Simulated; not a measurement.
# K4Ag2P2, a composed functional: a self-consistent calculation at fixed positions

Program: an electronic-structure code (development build), plane waves with its own PAW datasets. The cell is a known structure type with other elements put in, then strained and with its atoms displaced. It was generated, and needn't be a real material.

## Input

Lengths are in Å, energies in eV and positions fractional. Keys for the starting density, mixing and convergence are left out.

```yaml
crystal:
  lattice:
    - [5.062098, 3.969368, 0.00401]
    - [5.131888, -4.057663, -0.002477]
    - [-0.000921, -0.004931, -6.16558]
  atoms:
    - { symbol: K, position: [0.688863, 0.952418, 0.757794] }
    - { symbol: K, position: [0.311241, 0.026584, 0.252496] }
    - { symbol: K, position: [0.97884, 0.6849, 0.263796] }
    - { symbol: K, position: [0.047244, 0.306076, 0.756436] }
    - { symbol: Ag, position: [0.514468, 0.498449, 0.00309] }
    - { symbol: Ag, position: [0.507074, 0.502657, 0.501494] }
    - { symbol: P, position: [0.236211, 0.768555, 0.749226] }
    - { symbol: P, position: [0.74946, 0.241336, 0.248149] }
kpoints:
  mp_grid: { grid: [2, 2, 2], shift: [0, 0, 0] }
magnetization:
  spin_polarized: false
scf:
  occupations: { method: fermi_dirac }
hamiltonian:
  pseudopotentials: { kind: paw }
  xc:
    exchange: pbe
    correlation: pbe
    exx: { coeff: 0.413, omega: 0.304 }
basis:
  ecutwfc: 420
```

## Result

The hybrid ran on the mesh above. Its free energy and density were then corrected to a 3×3×3 mesh, by adding the change that a PBE run showed between the two meshes.

- Free energy: -22864.1829 eV per cell, -2858.0229 eV per atom (its zero depends on the PAW datasets)
- Valence electrons: 84
- k-points at the start of the run: 8
- Spin: not polarised

Electrons near each atom are the smooth valence density's integral over a sphere (radii in Å: K 1.40, Ag 1.40, P 1.39). The spheres may overlap, only waves up to 11 Å⁻¹ are summed, and the values aren't ionic charges.

| Atom | Electrons |
|---|---|
| K 1 | 7.83 |
| K 2 | 7.83 |
| K 3 | 7.83 |
| K 4 | 7.83 |
| Ag 5 | 18.06 |
| Ag 6 | 18.05 |
| P 7 | 4.27 |
| P 8 | 4.33 |

Long-wave Fourier components of the smooth valence density, as the integral over the cell of the density times exp(-iG·r), in electrons:

| h k l | d, Å | Re | Im |
|---|---|---|---|
| 0 1 0 | 6.360 | -24.6 | 0.93 |
| 1 0 0 | 6.253 | -24.8 | 1.11 |
| 0 0 1 | 6.166 | -0.07 | -0.13 |
| 1 1 0 | 5.096 | 24.3 | -2.34 |
| 0 1 1 | 4.429 | 2.71 | -0.63 |
| 0 1 -1 | 4.424 | -2.03 | -1.62 |
| 1 0 -1 | 4.394 | 2.28 | 0.76 |
| 1 0 1 | 4.387 | -2.96 | 1.28 |
| 1 -1 0 | 4.013 | 19.8 | -2.04 |
| 1 1 -1 | 3.929 | -0.40 | 0.72 |
| 1 1 1 | 3.928 | 0.35 | -1.98 |
| 1 -1 -1 | 3.366 | 21.2 | -1.77 |
| 1 -1 1 | 3.361 | -21.1 | 1.87 |
| 0 2 0 | 3.180 | 24.2 | 0.86 |

This state isn't known to be the ground state.
